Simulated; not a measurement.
# Si7Re4, a composed functional: a self-consistent calculation at fixed positions

Program: an electronic-structure code (development build), plane waves with its own PAW datasets. The cell is a crystal's, with a point defect. It was generated, and needn't be a real material.

## Input

Lengths are in Å, energies in eV and positions fractional. Keys for the starting density, mixing and convergence are left out.

```yaml
crystal:
  lattice:
    - [3.176341, 3.086679, 0.008511]
    - [4.830026, -1.618911, -3.905292]
    - [-4.821042, 1.589191, -3.882139]
  atoms:
    - { symbol: Si, position: [0.487107, 0.157001, 0.146755] }
    - { symbol: Si, position: [0.001573, 0.660123, 0.656845] }
    - { symbol: Si, position: [0.267386, 0.91008, 0.412096] }
    - { symbol: Si, position: [0.75488, 0.399947, 0.893291] }
    - { symbol: Si, position: [0.990021, 0.345395, 0.32369] }
    - { symbol: Si, position: [0.524002, 0.844924, 0.827268] }
    - { symbol: Si, position: [0.782133, 0.096755, 0.590757] }
    - { symbol: Re, position: [0.010227, 0.987776, 0.989002] }
    - { symbol: Re, position: [0.527885, 0.494933, 0.515011] }
    - { symbol: Re, position: [0.752793, 0.74897, 0.245002] }
    - { symbol: Re, position: [0.256751, 0.240755, 0.756373] }
kpoints:
  mp_grid: { grid: [5, 3, 3], shift: [0.0, 0.5, 0.5] }
magnetization:
  spin_polarized: false
scf:
  occupations: { method: fermi_dirac }
  lower_state_search: "off"
hamiltonian:
  pseudopotentials: { kind: paw }
  xc: { exchange: { rpw86: 0.83, b88: 0.17 }, correlation: pbe }
basis:
  ecutwfc: 420
```

## Result

- Free energy: -48269.1366 eV per cell, -4388.1033 eV per atom (its zero depends on the PAW datasets)
- Energy extrapolated to zero smearing: -48269.1251 eV per cell
- Valence electrons: 88
- k-points at the start of the run: 23
- Spin: not polarised

Electrons near each atom are the smooth valence density's integral over a sphere (radii in Å: Si 1.40, Re 1.40). The spheres may overlap, only waves up to 11 Å⁻¹ are summed, and the values aren't ionic charges.

| Atom | Electrons |
|---|---|
| Si 1 | 3.91 |
| Si 2 | 3.91 |
| Si 3 | 3.80 |
| Si 4 | 3.98 |
| Si 5 | 3.81 |
| Si 6 | 4.10 |
| Si 7 | 4.08 |
| Re 8 | 13.96 |
| Re 9 | 14.00 |
| Re 10 | 13.74 |
| Re 11 | 14.07 |

Long-wave Fourier components of the smooth valence density, as the integral over the cell of the density times exp(-iG·r), in electrons:

| h k l | d, Å | Re | Im |
|---|---|---|---|
| 0 1 0 | 5.917 | 3.08 | -1.13 |
| 0 0 1 | 5.876 | -1.38 | 3.96 |
| 0 1 -1 | 4.513 | 2.13 | 0.08 |
| 1 1 -1 | 4.020 | -1.45 | -1.65 |
| 1 0 0 | 3.931 | 0.14 | 3.22 |
| 0 1 1 | 3.894 | 35.9 | -0.53 |
| 1 0 -1 | 3.855 | -0.65 | -0.38 |
| 1 1 0 | 3.842 | -1.19 | -3.18 |
| 1 2 -1 | 2.967 | 28.2 | 2.08 |
| 1 1 -2 | 2.963 | 28.9 | -0.64 |
| 0 2 0 | 2.958 | -0.49 | 1.70 |
| 0 0 2 | 2.938 | -0.86 | 0.47 |
| 1 -1 0 | 2.901 | 27.9 | -4.37 |
| 1 0 1 | 2.886 | 27.4 | -1.90 |

This state isn't known to be the ground state.
